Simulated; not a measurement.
# ZnF6Sn, a composed functional: a self-consistent calculation at fixed positions

Program: an electronic-structure code (development build), plane waves with its own PAW datasets. The cell is strained, with displaced atoms. It was generated, and needn't be a real material.

## Input

Lengths are in Å, energies in eV and positions fractional. Keys for the starting density, mixing and convergence are left out.

```yaml
crystal:
  lattice:
    - [5.266808, 0.010352, -0.091363]
    - [-2.624439, 4.476215, 0.11599]
    - [-2.710995, 1.560224, 4.596218]
  atoms:
    - { symbol: Zn, position: [0.515357, 0.500394, 0.504698] }
    - { symbol: F, position: [0.417364, 0.985612, 0.245516] }
    - { symbol: F, position: [0.013452, 0.190218, 0.250889] }
    - { symbol: F, position: [0.801351, 0.575458, 0.246886] }
    - { symbol: F, position: [0.579783, 0.019584, 0.749635] }
    - { symbol: F, position: [0.976509, 0.807436, 0.75485] }
    - { symbol: F, position: [0.188405, 0.416368, 0.756482] }
    - { symbol: Sn, position: [0.999287, 0.995831, 0.003457] }
kpoints:
  mp_grid: { grid: [3, 3, 2], shift: [0, 0, 0] }
magnetization:
  spin_polarized: false
scf:
  occupations: { method: fermi_dirac }
hamiltonian:
  pseudopotentials: { kind: paw }
  xc:
    exchange: hjs_pbesol
    correlation: pbesol
    exx: { coeff: 0.339, omega: 0.252 }
basis:
  ecutwfc: 420
```

## Result

The hybrid ran on the mesh above. Its free energy and density were then corrected to a 4×4×4 mesh, by adding the change that a PBEsol run showed between the two meshes.

- Free energy: -14099.6468 eV per cell, -1762.4558 eV per atom (its zero depends on the PAW datasets)
- Valence electrons: 68
- k-points at the start of the run: 10
- Spin: not polarised

Electrons near each atom are the smooth valence density's integral over a sphere (radii in Å: Zn 1.40, F 0.96, Sn 1.40). The spheres may overlap, only waves up to 11 Å⁻¹ are summed, and the values aren't ionic charges.

| Atom | Electrons |
|---|---|
| Zn 1 | 10.41 |
| F 2 | 6.76 |
| F 3 | 6.72 |
| F 4 | 6.75 |
| F 5 | 6.75 |
| F 6 | 6.74 |
| F 7 | 6.76 |
| Sn 8 | 12.96 |

Long-wave Fourier components of the smooth valence density, as the integral over the cell of the density times exp(-iG·r), in electrons:

| h k l | d, Å | Re | Im |
|---|---|---|---|
| 0 0 1 | 4.523 | 1.32 | 0.06 |
| 1 -1 -1 | 4.357 | 6.83 | 0.42 |
| 1 0 0 | 4.294 | 6.50 | 1.39 |
| 0 1 0 | 4.214 | 6.45 | -0.19 |
| 1 0 -1 | 3.803 | 14.5 | -0.81 |
| 0 1 1 | 3.794 | 14.1 | -0.06 |
| 1 -1 0 | 3.689 | 14.4 | -1.17 |
| 1 -1 -2 | 2.778 | 19.3 | -0.51 |
| 1 0 1 | 2.701 | 18.7 | -1.05 |
| 0 1 -1 | 2.664 | 18.5 | 0.65 |
| 2 -1 -1 | 2.632 | 1.00 | -1.87 |
| 1 1 0 | 2.603 | 1.46 | -0.84 |
| 1 -2 -1 | 2.592 | 1.71 | -0.79 |
| 0 1 2 | 2.354 | -5.29 | 0.34 |

This state isn't known to be the ground state.
